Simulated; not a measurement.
# V2Ca6Be6, PBE: a self-consistent calculation at fixed positions

Program: an electronic-structure code (development build), plane waves with its own PAW datasets. The cell is disordered. It was generated, and needn't be a real material.

## Input

Lengths are in Å, energies in eV and positions fractional. Keys for the starting density, mixing and convergence are left out.

```yaml
crystal:
  lattice:
    - [6.990566, -0.516755, 0.602189]
    - [0.494877, 5.560523, -0.769463]
    - [0.435476, -0.117393, 6.247668]
  atoms:
    - { symbol: V, position: [0.413404, 0.162561, 0.541901] }
    - { symbol: V, position: [0.980418, 0.921022, 0.275377] }
    - { symbol: Ca, position: [0.325091, 0.027059, 0.992668] }
    - { symbol: Ca, position: [0.679569, 0.821052, 0.619176] }
    - { symbol: Ca, position: [0.240418, 0.51457, 0.897622] }
    - { symbol: Ca, position: [0.097585, 0.53355, 0.476086] }
    - { symbol: Ca, position: [0.024378, 0.097366, 0.715649] }
    - { symbol: Ca, position: [0.656099, 0.381964, 0.835033] }
    - { symbol: Be, position: [0.823758, 0.850471, 0.964181] }
    - { symbol: Be, position: [0.706624, 0.16309, 0.145312] }
    - { symbol: Be, position: [0.916295, 0.399972, 0.066658] }
    - { symbol: Be, position: [0.771439, 0.431734, 0.375972] }
    - { symbol: Be, position: [0.598451, 0.646465, 0.204774] }
    - { symbol: Be, position: [0.411562, 0.378606, 0.247405] }
kpoints:
  mp_grid: { grid: [3, 3, 3], shift: [0.5, 0.5, 0.0] }
magnetization:
  spin_polarized: false
scf:
  occupations: { method: fermi_dirac }
  lower_state_search: "off"
hamiltonian:
  pseudopotentials: { kind: paw }
  xc: pbe
basis:
  ecutwfc: 420
```

## Result

- Free energy: -17266.9162 eV per cell, -1233.3512 eV per atom (its zero depends on the PAW datasets)
- Energy extrapolated to zero smearing: -17266.6114 eV per cell
- Valence electrons: 98
- k-points at the start of the run: 14
- Spin: not polarised

Electrons near each atom are the smooth valence density's integral over a sphere (radii in Å: V 1.40, Ca 1.40, Be 1.31). The spheres may overlap, only waves up to 11 Å⁻¹ are summed, and the values aren't ionic charges.

| Atom | Electrons |
|---|---|
| V 1 | 12.00 |
| V 2 | 11.92 |
| Ca 3 | 8.73 |
| Ca 4 | 8.81 |
| Ca 5 | 8.79 |
| Ca 6 | 8.70 |
| Ca 7 | 8.87 |
| Ca 8 | 8.87 |
| Be 9 | 1.94 |
| Be 10 | 2.08 |
| Be 11 | 2.03 |
| Be 12 | 2.03 |
| Be 13 | 1.75 |
| Be 14 | 2.00 |

Long-wave Fourier components of the smooth valence density, as its integral over the cell times exp(-iG·r), in electrons:

| h k l | d, Å | Re | Im |
|---|---|---|---|
| 1 0 0 | 6.947 | 4.56 | -6.80 |
| 0 0 1 | 6.117 | -6.59 | 11.4 |
| 0 1 0 | 5.571 | 9.03 | -7.51 |
| 1 0 1 | 4.999 | -2.73 | -13.6 |
| 0 1 -1 | 4.468 | -13.3 | 4.05 |
| 1 1 0 | 4.404 | -4.41 | 10.6 |
| 1 -1 0 | 4.290 | 10.1 | -9.56 |
| 1 0 -1 | 4.268 | -2.11 | 6.99 |
| 1 -1 1 | 3.929 | -8.35 | -1.34 |
| 0 1 1 | 3.840 | 5.25 | -5.28 |
| 1 1 -1 | 3.607 | 7.51 | -4.20 |
| 1 1 1 | 3.542 | 20.2 | -13.0 |
| 2 0 0 | 3.474 | 3.86 | -2.41 |
| 2 0 1 | 3.249 | -5.72 | -6.65 |

This state isn't known to be the ground state.
